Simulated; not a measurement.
# Ca2In2F8O4, r2SCAN: a self-consistent calculation at fixed positions

Program: an electronic-structure code (development build), plane waves with its own PAW datasets. The cell is a known structure type with other elements put in, at an estimated volume. It was generated, and needn't be a real material.

## Input

Lengths are in Å, energies in eV and positions fractional. Keys for the starting density, mixing and convergence are left out.

```yaml
crystal:
  lattice:
    - [5.179307, 0.0, 0.0]
    - [-2.450179, 6.706322, 0.0]
    - [-0.619829, -1.728683, 7.081791]
  atoms:
    - { symbol: Ca, position: [0.3562, 0.3876, 0.2225] }
    - { symbol: Ca, position: [0.6438, 0.6124, 0.7775] }
    - { symbol: In, position: [0.9945, 0.8281, 0.3384] }
    - { symbol: In, position: [0.0055, 0.1719, 0.6616] }
    - { symbol: F, position: [0.2315, 0.6851, 0.2942] }
    - { symbol: F, position: [0.7685, 0.3149, 0.7058] }
    - { symbol: F, position: [0.1998, 0.0205, 0.208] }
    - { symbol: F, position: [0.8002, 0.9795, 0.792] }
    - { symbol: F, position: [0.7342, 0.6746, 0.1146] }
    - { symbol: F, position: [0.2658, 0.3254, 0.8854] }
    - { symbol: F, position: [0.2343, 0.3701, 0.5394] }
    - { symbol: F, position: [0.7657, 0.6299, 0.4606] }
    - { symbol: O, position: [0.7835, 0.2524, 0.1499] }
    - { symbol: O, position: [0.2165, 0.7476, 0.8501] }
    - { symbol: O, position: [0.2202, 0.9948, 0.5884] }
    - { symbol: O, position: [0.7798, 0.0052, 0.4116] }
kpoints:
  mp_grid: { grid: [4, 3, 3], shift: [0.0, 0.0, 0.0] }
magnetization:
  spin_polarized: false
scf:
  occupations: { method: fermi_dirac }
  lower_state_search: "off"
hamiltonian:
  pseudopotentials: { kind: paw }
  xc: r2scan
basis:
  ecutwfc: 500
```

## Result

- Free energy: -23611.5012 eV per cell, -1475.7188 eV per atom (its zero depends on the PAW datasets)
- Energy extrapolated to zero smearing: -23611.1234 eV per cell
- Valence electrons: 126
- k-points at the start of the run: 19
- Spin: not polarised

Electrons near each atom are the smooth valence density's integral over a sphere (radii in Å: Ca 1.40, In 1.40, F 0.96, O 0.95). The spheres may overlap, only waves up to 11 Å⁻¹ are summed, and the values aren't ionic charges.

| Atom | Electrons |
|---|---|
| Ca 1 | 8.27 |
| Ca 2 | 8.27 |
| In 3 | 12.81 |
| In 4 | 12.81 |
| F 5 | 6.78 |
| F 6 | 6.78 |
| F 7 | 6.76 |
| F 8 | 6.76 |
| F 9 | 6.79 |
| F 10 | 6.79 |
| F 11 | 6.80 |
| F 12 | 6.80 |
| O 13 | 5.15 |
| O 14 | 5.15 |
| O 15 | 5.49 |
| O 16 | 5.49 |

Long-wave Fourier components of the smooth valence density, as its integral over the cell times exp(-iG·r), in electrons:

| h k l | d, Å | Re | Im |
|---|---|---|---|
| 0 0 1 | 7.082 | -15.2 | 0.00 |
| 0 1 0 | 6.515 | 1.72 | 0.00 |
| 0 1 -1 | 5.487 | -24.3 | 0.00 |
| 1 0 0 | 4.799 | 20.4 | 0.00 |
| 1 -1 0 | 4.797 | 29.4 | 0.00 |
| 1 0 -1 | 4.314 | -4.24 | 0.00 |
| 0 1 1 | 4.312 | 9.26 | 0.00 |
| 1 -1 1 | 3.992 | -20.7 | 0.00 |
| 1 -1 -1 | 3.952 | 12.2 | 0.00 |
| 1 0 1 | 3.701 | -20.9 | 0.00 |
| 0 0 2 | 3.541 | -26.2 | 0.00 |
| 0 1 -2 | 3.476 | 20.5 | 0.00 |
| 1 1 0 | 3.324 | 10.8 | 0.00 |
| 1 1 -1 | 3.324 | -16.8 | 0.00 |

This state isn't known to be the ground state.
